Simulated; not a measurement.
# Mn8Er4, r2SCAN: a self-consistent calculation at fixed positions

Program: an electronic-structure code (development build), plane waves with its own PAW datasets. The cell is strained, with displaced atoms. It was generated, and needn't be a real material.

## Input

Lengths are in Å, energies in eV and positions fractional. Keys for the starting density, mixing and convergence are left out.

```yaml
crystal:
  lattice:
    - [2.591001, 4.571713, -0.056259]
    - [-2.894822, 4.747124, -0.273035]
    - [0.353878, -0.31036, 8.701401]
  atoms:
    - { symbol: Mn, position: [0.008739, 0.005911, 0.000157] }
    - { symbol: Mn, position: [0.00861, 0.997851, 0.493435] }
    - { symbol: Mn, position: [0.839813, 0.83173, 0.245963] }
    - { symbol: Mn, position: [0.165607, 0.664039, 0.750192] }
    - { symbol: Mn, position: [0.347916, 0.814863, 0.245331] }
    - { symbol: Mn, position: [0.16877, 0.16549, 0.753429] }
    - { symbol: Mn, position: [0.822119, 0.337549, 0.247987] }
    - { symbol: Mn, position: [0.679548, 0.174353, 0.751264] }
    - { symbol: Er, position: [0.333371, 0.331779, 0.071233] }
    - { symbol: Er, position: [0.663512, 0.66429, 0.568447] }
    - { symbol: Er, position: [0.34493, 0.343074, 0.432454] }
    - { symbol: Er, position: [0.656681, 0.672488, 0.935298] }
kpoints:
  mp_grid: { grid: [4, 4, 2], shift: [0.5, 0.0, 0.5] }
magnetization:
  spin_polarized: false
scf:
  occupations: { method: fermi_dirac }
  lower_state_search: standard
hamiltonian:
  pseudopotentials: { kind: paw }
  xc: r2scan
basis:
  ecutwfc: 500
```

## Result

- Free energy: -79608.5066 eV per cell, -6634.0422 eV per atom (its zero depends on the PAW datasets)
- Energy extrapolated to zero smearing: -79607.5931 eV per cell
- Valence electrons: 208
- k-points at the start of the run: 16
- Spin: not polarised

Electrons near each atom are the smooth valence density's integral over a sphere (radii in Å: Mn 1.40, Er 1.40). The spheres may overlap, only waves up to 11 Å⁻¹ are summed, and the values aren't ionic charges.

| Atom | Electrons |
|---|---|
| Mn 1 | 14.40 |
| Mn 2 | 14.37 |
| Mn 3 | 14.39 |
| Mn 4 | 14.34 |
| Mn 5 | 14.42 |
| Mn 6 | 14.38 |
| Mn 7 | 14.39 |
| Mn 8 | 14.38 |
| Er 9 | 20.02 |
| Er 10 | 20.00 |
| Er 11 | 20.01 |
| Er 12 | 20.02 |

Long-wave Fourier components of the smooth valence density, as its integral over the cell times exp(-iG·r), in electrons:

| h k l | d, Å | Re | Im |
|---|---|---|---|
| 0 0 1 | 8.666 | 1.41 | -1.26 |
| 0 1 0 | 4.839 | -0.75 | 0.94 |
| 1 1 0 | 4.644 | 7.21 | -1.34 |
| 1 0 0 | 4.591 | -0.78 | -0.25 |
| 0 1 -1 | 4.423 | 4.42 | -1.63 |
| 0 0 2 | 4.333 | -3.68 | -0.99 |
| 1 1 -1 | 4.213 | -7.59 | -1.48 |
| 1 0 1 | 4.110 | -2.10 | 1.06 |
| 0 1 1 | 4.051 | -0.14 | 0.88 |
| 1 0 -1 | 4.005 | 3.09 | -2.52 |
| 1 1 1 | 3.983 | 3.23 | -2.82 |
| 0 1 -2 | 3.407 | -8.15 | -0.72 |
| 1 1 -2 | 3.280 | -8.55 | -4.24 |
| 1 0 2 | 3.201 | -9.62 | -1.22 |

This state isn't known to be the ground state.
